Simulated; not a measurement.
# Rh4C8Dy4, r2SCAN: a self-consistent calculation at fixed positions

Program: an electronic-structure code (development build), plane waves with its own PAW datasets. The cell is a known structure type with other elements put in, at an estimated volume. It was generated, and needn't be a real material.

## Input

Lengths are in Å, energies in eV and positions fractional. Keys for the starting density, mixing and convergence are left out.

```yaml
crystal:
  lattice:
    - [3.853825, 0.0, 0.0]
    - [0.0, 3.853825, 0.0]
    - [0.0, 0.0, 14.985186]
  atoms:
    - { symbol: Rh, position: [0.148, 0.1533, 0.594] }
    - { symbol: Rh, position: [0.8467, 0.148, 0.344] }
    - { symbol: Rh, position: [0.852, 0.8467, 0.094] }
    - { symbol: Rh, position: [0.1533, 0.852, 0.844] }
    - { symbol: C, position: [0.145, 0.165, 0.4605] }
    - { symbol: C, position: [0.835, 0.145, 0.2105] }
    - { symbol: C, position: [0.855, 0.835, 0.9605] }
    - { symbol: C, position: [0.165, 0.855, 0.7105] }
    - { symbol: C, position: [0.15, 0.647, 0.637] }
    - { symbol: C, position: [0.353, 0.15, 0.387] }
    - { symbol: C, position: [0.85, 0.353, 0.137] }
    - { symbol: C, position: [0.647, 0.85, 0.887] }
    - { symbol: Dy, position: [0.3485, 0.3517, 0.0] }
    - { symbol: Dy, position: [0.6483, 0.3485, 0.75] }
    - { symbol: Dy, position: [0.6515, 0.6483, 0.5] }
    - { symbol: Dy, position: [0.3517, 0.6515, 0.25] }
kpoints:
  mp_grid: { grid: [5, 5, 2], shift: [0.0, 0.0, 0.5] }
magnetization:
  spin_polarized: false
scf:
  occupations: { method: fermi_dirac, width: 0.0125 }
  lower_state_search: standard
hamiltonian:
  pseudopotentials: { kind: paw }
  xc: r2scan
total_charge: 2
basis:
  ecutwfc: 500
```

## Result

- Free energy: -70163.0485 eV per cell, -4385.1905 eV per atom (its zero depends on the PAW datasets)
- Energy extrapolated to zero smearing: -70163.0201 eV per cell
- Valence electrons: 178
- k-points at the start of the run: 7
- Spin: not polarised

Electrons near each atom are the smooth valence density's integral over a sphere (radii in Å: Rh 1.40, C 1.06, Dy 1.40). The spheres may overlap, only waves up to 11 Å⁻¹ are summed, and the values aren't ionic charges.

| Atom | Electrons |
|---|---|
| Rh 1 | 16.80 |
| Rh 2 | 16.80 |
| Rh 3 | 16.80 |
| Rh 4 | 16.80 |
| C 5 | 4.24 |
| C 6 | 4.24 |
| C 7 | 4.24 |
| C 8 | 4.24 |
| C 9 | 4.24 |
| C 10 | 4.24 |
| C 11 | 4.24 |
| C 12 | 4.24 |
| Dy 13 | 17.69 |
| Dy 14 | 17.69 |
| Dy 15 | 17.69 |
| Dy 16 | 17.69 |

Long-wave Fourier components of the smooth valence density, as its integral over the cell times exp(-iG·r), in electrons:

| h k l | d, Å | Re | Im |
|---|---|---|---|
| 0 1 0 | 3.854 | 1.59 | 0.00 |
| 1 0 0 | 3.854 | 1.59 | 0.00 |
| 0 0 4 | 3.746 | 17.6 | -22.6 |
| 0 1 1 | 3.732 | 6.46 | 9.33 |
| 0 1 -1 | 3.732 | -6.46 | 9.33 |
| 1 0 1 | 3.732 | 9.33 | -6.46 |
| 1 0 -1 | 3.732 | -9.33 | -6.46 |
| 0 1 2 | 3.427 | -0.25 | 6.59 |
| 0 1 -2 | 3.427 | -0.25 | -6.59 |
| 1 0 2 | 3.427 | 0.25 | -6.59 |
| 1 0 -2 | 3.427 | 0.25 | 6.59 |
| 0 1 3 | 3.051 | -12.0 | -34.3 |
| 0 1 -3 | 3.051 | 12.0 | -34.3 |
| 1 0 3 | 3.051 | 34.3 | -12.0 |

This state isn't known to be the ground state.
